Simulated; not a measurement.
# Sm2Al4Si4, r2SCAN: a self-consistent calculation at fixed positions

Program: an electronic-structure code (development build), plane waves with its own PAW datasets. The cell matches entry 1521448 of the Crystallography Open Database, at 1.022 times its volume per atom.

## Input

Lengths are in Å, energies in eV and positions fractional. Keys for the starting density, mixing and convergence are left out.

```yaml
crystal:
  lattice:
    - [8.46524764, 0.0, 0.0]
    - [-2.11631191, 3.66556101, 0.0]
    - [0.0, 0.0, 6.77199665]
  atoms:
    - { symbol: Sm, position: [0.0, 0.0, 0.0], spin: 5.0 }
    - { symbol: Sm, position: [0.5, 0.0, 0.0], spin: 5.0 }
    - { symbol: Al, position: [0.16665, 0.6667, 0.6418] }
    - { symbol: Al, position: [0.66665, 0.6667, 0.6418] }
    - { symbol: Al, position: [0.33335, 0.3333, 0.3582] }
    - { symbol: Al, position: [0.83335, 0.3333, 0.3582] }
    - { symbol: Si, position: [0.16665, 0.6667, 0.2643] }
    - { symbol: Si, position: [0.66665, 0.6667, 0.2643] }
    - { symbol: Si, position: [0.33335, 0.3333, 0.7357] }
    - { symbol: Si, position: [0.83335, 0.3333, 0.7357] }
kpoints:
  mp_grid: { grid: [3, 5, 3], shift: [0.5, 0.5, 0.0] }
magnetization:
  spin_polarized: true
scf:
  occupations: { method: fermi_dirac, width: 0.0155 }
hamiltonian:
  pseudopotentials: { kind: paw }
  xc: r2scan
basis:
  ecutwfc: 500
```

## Result

- Free energy: -21238.3870 eV per cell, -2123.8387 eV per atom (its zero depends on the PAW datasets)
- Energy extrapolated to zero smearing: -21238.3858 eV per cell
- Valence electrons: 60
- k-points at the start of the run: 23
- Spin: collinear
- Total spin moment of the cell: about 11.8 μB

Electrons near each atom are the smooth valence density's integral over a sphere (radii in Å: Sm 1.40, Al 1.40, Si 1.40). The spheres may overlap, only waves up to 11 Å⁻¹ are summed, and the values aren't ionic charges. The spin moments are the program's own, from other spheres that don't overlap.

| Atom | Electrons | Spin moment, μB |
|---|---|---|
| Sm 1 | 13.77 | 5.61 |
| Sm 2 | 13.77 | 5.61 |
| Al 3 | 2.13 | 0.00 |
| Al 4 | 2.13 | 0.00 |
| Al 5 | 2.13 | 0.00 |
| Al 6 | 2.13 | 0.00 |
| Si 7 | 3.51 | -0.02 |
| Si 8 | 3.51 | -0.02 |
| Si 9 | 3.51 | -0.02 |
| Si 10 | 3.51 | -0.02 |

Long-wave Fourier components of the smooth valence density, as its integral over the cell times exp(-iG·r), in electrons:

| h k l | d, Å | Re | Im |
|---|---|---|---|
| 0 0 1 | 6.772 | 21.1 | 0.00 |
| 0 1 0 | 3.666 | 15.1 | 0.00 |
| 2 0 0 | 3.666 | 15.1 | 0.00 |
| 2 -1 0 | 3.666 | 15.1 | 0.00 |
| 0 0 2 | 3.386 | 12.8 | 0.00 |
| 0 1 1 | 3.224 | 22.7 | 0.00 |
| 0 1 -1 | 3.224 | 16.7 | 0.00 |
| 2 0 1 | 3.224 | 16.7 | 0.00 |
| 2 0 -1 | 3.224 | 22.7 | 0.00 |
| 2 -1 1 | 3.224 | 22.7 | 0.00 |
| 2 -1 -1 | 3.224 | 16.7 | 0.00 |
| 0 1 2 | 2.487 | 15.4 | 0.00 |
| 0 1 -2 | 2.487 | 15.3 | 0.00 |
| 2 0 2 | 2.487 | 15.3 | 0.00 |

This state isn't known to be the ground state. An open f shell has many self-consistent states, and a run often ends in a higher one.
